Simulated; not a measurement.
# Zr2HfTeO6, r2SCAN: a self-consistent calculation at fixed positions

Program: an electronic-structure code (development build), plane waves with its own PAW datasets. The cell is a known structure type with other elements put in, then strained and with its atoms displaced. It was generated, and needn't be a real material.

## Input

Lengths are in Å, energies in eV and positions fractional. Keys for the starting density, mixing and convergence are left out.

```yaml
crystal:
  lattice:
    - [5.324695, 0.148272, -0.102267]
    - [-2.533941, 4.801762, 0.035503]
    - [-2.710812, 1.535057, 4.951546]
  atoms:
    - { symbol: Zr, position: [0.287372, 0.697236, 0.869733] }
    - { symbol: Zr, position: [0.759011, 0.235134, 0.277249] }
    - { symbol: Hf, position: [0.995912, 0.011907, 0.982126] }
    - { symbol: Te, position: [0.495109, 0.484289, 0.501154] }
    - { symbol: O, position: [0.133798, 0.30096, 0.220316] }
    - { symbol: O, position: [0.727056, 0.607137, 0.243014] }
    - { symbol: O, position: [0.378371, 0.865312, 0.22119] }
    - { symbol: O, position: [0.216291, 0.376565, 0.719191] }
    - { symbol: O, position: [0.59185, 0.117279, 0.73416] }
    - { symbol: O, position: [0.899603, 0.768982, 0.734238] }
kpoints:
  mp_grid: { grid: [4, 4, 4], shift: [0.5, 0.5, 0.0] }
magnetization:
  spin_polarized: false
scf:
  occupations: { method: fermi_dirac }
  lower_state_search: "off"
hamiltonian:
  pseudopotentials: { kind: paw }
  xc: r2scan
total_charge: 1
basis:
  ecutwfc: 500
```

## Result

- Free energy: -34549.1349 eV per cell, -3454.9135 eV per atom (its zero depends on the PAW datasets)
- Energy extrapolated to zero smearing: -34549.0246 eV per cell
- Valence electrons: 101
- k-points at the start of the run: 32
- Spin: not polarised

Electrons near each atom are the smooth valence density's integral over a sphere (radii in Å: Zr 1.40, Hf 1.40, Te 1.40, O 0.95). The spheres may overlap, only waves up to 11 Å⁻¹ are summed, and the values aren't ionic charges.

| Atom | Electrons |
|---|---|
| Zr 1 | 10.22 |
| Zr 2 | 10.18 |
| Hf 3 | 24.18 |
| Te 4 | 14.42 |
| O 5 | 5.82 |
| O 6 | 5.79 |
| O 7 | 5.80 |
| O 8 | 5.76 |
| O 9 | 5.81 |
| O 10 | 5.77 |

Long-wave Fourier components of the smooth valence density, as its integral over the cell times exp(-iG·r), in electrons:

| h k l | d, Å | Re | Im |
|---|---|---|---|
| 0 0 1 | 4.903 | 13.8 | 0.38 |
| 0 1 0 | 4.630 | 5.68 | -2.97 |
| 1 0 0 | 4.495 | 7.57 | -1.14 |
| 1 -1 -1 | 4.396 | 5.48 | 0.74 |
| 1 0 -1 | 4.073 | 20.0 | -8.83 |
| 0 1 1 | 4.051 | 21.4 | 9.04 |
| 1 -1 0 | 3.827 | 19.4 | 7.47 |
| 0 1 -1 | 2.942 | 31.1 | 2.13 |
| 1 -1 -2 | 2.906 | 30.9 | 2.83 |
| 1 0 1 | 2.864 | 31.3 | -2.41 |
| 1 1 0 | 2.840 | 23.6 | 1.58 |
| 1 -2 -1 | 2.707 | 22.8 | -1.15 |
| 2 -1 -1 | 2.658 | 23.6 | -1.29 |
| 1 0 -2 | 2.546 | 6.30 | -5.93 |

This state isn't known to be the ground state.
